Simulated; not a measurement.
# Bi2O4HoBr, a composed functional +U: a self-consistent calculation at fixed positions

Program: an electronic-structure code (development build), plane waves with its own PAW datasets. The cell is a slab in vacuum. It was generated, and needn't be a real material.

## Input

Lengths are in Å, energies in eV and positions fractional. Keys for the starting density, mixing and convergence are left out.

```yaml
crystal:
  lattice:
    - [3.79949, 0.0, 0.0]
    - [0.178977, 9.225089, 0.0]
    - [0.0, 0.0, 19.03585236]
  atoms:
    - { symbol: Bi, position: [0.530161, 0.720456, 0.45391154] }
    - { symbol: Bi, position: [0.468483, 0.295878, 0.46360267] }
    - { symbol: O, position: [0.007814, 0.849479, 0.44652584] }
    - { symbol: O, position: [0.53767, 0.832558, 0.55347416] }
    - { symbol: O, position: [0.013791, 0.144091, 0.46703727] }
    - { symbol: O, position: [0.448277, 0.155161, 0.5440539] }
    - { symbol: Ho, position: [0.971145, 0.001613, 0.547947] }
    - { symbol: Br, position: [0.088488, 0.493367, 0.55208162] }
kpoints:
  mp_grid: { grid: [5, 2, 1], shift: [0.0, 0.5, 0.0] }
magnetization:
  spin_polarized: true
scf:
  occupations: { method: fermi_dirac }
hamiltonian:
  pseudopotentials: { kind: paw }
  xc:
    exchange: { pbe: { weight: 1.0, kappa: 0.71, mu: 0.2368 } }
    correlation: lyp
  hubbard:
    projectors: all-electron-ortho-atomic
    sites: [{ species: Ho, l: f, u_eff: 6.95 }]
efield:
  axis: 3
  dipole_correction: true
basis:
  ecutwfc: 420
```

## Result

- Free energy: -41207.6377 eV per cell, -5150.9547 eV per atom (its zero depends on the PAW datasets)
- Energy extrapolated to zero smearing: -41207.6374 eV per cell
- Valence electrons: 82
- k-points at the start of the run: 5
- Spin: collinear
- Total spin moment of the cell: about 4.0 μB

Electrons near each atom are the smooth valence density's integral over a sphere (radii in Å: Bi 1.40, O 0.95, Ho 1.40, Br 1.40). The spheres may overlap, only waves up to 11 Å⁻¹ are summed, and the values aren't ionic charges. The spin moments are the program's own, from other spheres that don't overlap.

| Atom | Electrons | Spin moment, μB |
|---|---|---|
| Bi 1 | 12.70 | 0.00 |
| Bi 2 | 12.79 | 0.00 |
| O 3 | 5.60 | 0.00 |
| O 4 | 5.60 | 0.00 |
| O 5 | 5.67 | 0.00 |
| O 6 | 5.71 | 0.00 |
| Ho 7 | 18.89 | 3.89 |
| Br 8 | 6.02 | 0.00 |

Eigenvalues of the Hubbard occupation matrices (spin up; spin down):

- Ho 7 4f: 1.00 1.00 1.00 1.00 1.00 1.00 1.00; 0.01 0.01 0.01 0.02 1.00 1.00 1.00

Long-wave Fourier components of the smooth valence density, as its integral over the cell times exp(-iG·r), in electrons:

| h k l | d, Å | Re | Im |
|---|---|---|---|
| 0 0 1 | 19.036 | -77.5 | 1.28 |
| 0 0 2 | 9.518 | 65.0 | -2.27 |
| 0 1 0 | 9.225 | 20.2 | 0.25 |
| 0 1 1 | 8.302 | -18.0 | 5.27 |
| 0 1 -1 | 8.302 | -20.4 | -4.84 |
| 0 1 2 | 6.624 | 14.3 | -11.0 |
| 0 1 -2 | 6.624 | 18.5 | 8.04 |
| 0 0 3 | 6.345 | -47.1 | 2.74 |
| 0 1 3 | 5.228 | -9.60 | 16.1 |
| 0 1 -3 | 5.228 | -14.6 | -9.69 |
| 0 0 4 | 4.759 | 27.1 | -2.58 |
| 0 2 0 | 4.612 | -5.62 | 1.51 |
| 0 2 1 | 4.483 | 6.11 | 9.22 |
| 0 2 -1 | 4.483 | 4.87 | -11.7 |

This state isn't known to be the ground state. An open f shell has many self-consistent states, and a run often ends in a higher one.
